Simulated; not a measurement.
# AuBi, a composed functional: a self-consistent calculation at fixed positions

Program: an electronic-structure code (development build), plane waves with its own PAW datasets. The cell is a known structure type with other elements put in, then strained and with its atoms displaced. It was generated, and needn't be a real material.

## Input

Lengths are in Å, energies in eV and positions fractional. Keys for the starting density, mixing and convergence are left out.

```yaml
crystal:
  lattice:
    - [3.61048, 0.012439, -0.012542]
    - [0.012439, 3.669024, -0.023748]
    - [-0.012542, -0.023748, 3.683623]
  atoms:
    - { symbol: Au, position: [0.499152, 0.487446, 0.509879] }
    - { symbol: Bi, position: [0.9979, 0.014315, 0.975626] }
kpoints:
  mp_grid: { grid: [3, 3, 3], shift: [0, 0, 0] }
magnetization:
  spin_polarized: false
scf:
  occupations: { method: fermi_dirac, width: 0.0149 }
hamiltonian:
  pseudopotentials: { kind: paw }
  xc:
    exchange: pbe
    correlation: pbe
    exx: { coeff: 0.236, omega: 0.12 }
basis:
  ecutwfc: 420
```

## Result

The hybrid ran on the mesh above. Its free energy and density were then corrected to a 5×5×5 mesh, by adding the change that a PBE run showed between the two meshes.

- Free energy: -25552.1187 eV per cell, -12776.0594 eV per atom (its zero depends on the PAW datasets)
- Valence electrons: 34
- k-points at the start of the run: 14
- Spin: not polarised

Electrons near each atom are the smooth valence density's integral over a sphere (radii in Å: Au 1.40, Bi 1.40). The spheres may overlap, only waves up to 11 Å⁻¹ are summed, and the values aren't ionic charges.

| Atom | Electrons |
|---|---|
| Au 1 | 17.76 |
| Bi 2 | 12.69 |

Long-wave Fourier components of the smooth valence density, as its integral over the cell times exp(-iG·r), in electrons:

| h k l | d, Å | Re | Im |
|---|---|---|---|
| 0 0 1 | 3.683 | -4.27 | 2.30 |
| 0 1 0 | 3.669 | -4.19 | -1.93 |
| 1 0 0 | 3.610 | -4.17 | 0.05 |
| 0 1 -1 | 2.616 | 16.6 | -0.14 |
| 1 0 -1 | 2.587 | 16.6 | -0.23 |
| 0 1 1 | 2.583 | 16.6 | 0.58 |
| 1 1 0 | 2.582 | 16.6 | 0.36 |
| 1 0 1 | 2.570 | 16.5 | 0.50 |
| 1 -1 0 | 2.565 | 16.4 | -0.08 |
| 1 1 -1 | 2.128 | -2.92 | -2.26 |
| 1 -1 1 | 2.109 | -2.93 | 2.27 |
| 1 -1 -1 | 2.101 | -2.83 | -0.15 |
| 1 1 1 | 2.101 | -2.84 | 0.20 |
| 0 0 2 | 1.842 | 9.62 | 0.37 |

This state isn't known to be the ground state.
